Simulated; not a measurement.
# PtK2Cl6, r2SCAN: a self-consistent calculation at fixed positions

Program: an electronic-structure code (development build), plane waves with its own PAW datasets. The cell is a known structure type with other elements put in, at an estimated volume. It was generated, and needn't be a real material.

## Input

Lengths are in Å, energies in eV and positions fractional. Keys for the starting density, mixing and convergence are left out.

```yaml
crystal:
  lattice:
    - [0.0, 5.049034, 5.049034]
    - [5.049034, 0.0, 5.049034]
    - [5.049034, 5.049034, 0.0]
  atoms:
    - { symbol: Pt, position: [0.0, 0.0, 0.0] }
    - { symbol: K, position: [0.25, 0.25, 0.25] }
    - { symbol: K, position: [0.75, 0.75, 0.75] }
    - { symbol: Cl, position: [0.76, 0.24, 0.24] }
    - { symbol: Cl, position: [0.24, 0.76, 0.24] }
    - { symbol: Cl, position: [0.24, 0.76, 0.76] }
    - { symbol: Cl, position: [0.76, 0.24, 0.76] }
    - { symbol: Cl, position: [0.24, 0.24, 0.76] }
    - { symbol: Cl, position: [0.76, 0.76, 0.24] }
kpoints:
  mp_grid: { grid: [3, 3, 3], shift: [0.0, 0.0, 0.0] }
magnetization:
  spin_polarized: false
scf:
  occupations: { method: fermi_dirac }
  lower_state_search: "off"
hamiltonian:
  pseudopotentials: { kind: paw }
  xc: r2scan
basis:
  ecutwfc: 500
```

## Result

- Free energy: -22135.6177 eV per cell, -2459.5131 eV per atom (its zero depends on the PAW datasets)
- Energy extrapolated to zero smearing: -22135.6177 eV per cell
- Valence electrons: 78
- k-points at the start of the run: 4
- Spin: not polarised

Electrons near each atom are the smooth valence density's integral over a sphere (radii in Å: Pt 1.40, K 1.40, Cl 1.28). The spheres may overlap, only waves up to 11 Å⁻¹ are summed, and the values aren't ionic charges.

| Atom | Electrons |
|---|---|
| Pt 1 | 16.82 |
| K 2 | 7.77 |
| K 3 | 7.77 |
| Cl 4 | 6.17 |
| Cl 5 | 6.17 |
| Cl 6 | 6.17 |
| Cl 7 | 6.17 |
| Cl 8 | 6.17 |
| Cl 9 | 6.17 |

Long-wave Fourier components of the smooth valence density, as its integral over the cell times exp(-iG·r), in electrons:

| h k l | d, Å | Re | Im |
|---|---|---|---|
| 0 0 1 | 5.830 | 17.6 | 0.00 |
| 0 1 0 | 5.830 | 17.6 | 0.00 |
| 1 0 0 | 5.830 | 17.6 | 0.00 |
| 1 1 1 | 5.830 | 17.6 | 0.00 |
| 0 1 1 | 5.049 | 11.8 | 0.00 |
| 1 0 1 | 5.049 | 11.8 | 0.00 |
| 1 1 0 | 5.049 | 11.8 | 0.00 |
| 0 1 -1 | 3.570 | 15.1 | 0.00 |
| 1 0 -1 | 3.570 | 15.1 | 0.00 |
| 1 1 2 | 3.570 | 15.1 | 0.00 |
| 1 2 1 | 3.570 | 15.1 | 0.00 |
| 1 -1 0 | 3.570 | 15.1 | 0.00 |
| 2 1 1 | 3.570 | 15.1 | 0.00 |
| 0 1 2 | 3.045 | 10.4 | 0.00 |

This state isn't known to be the ground state.
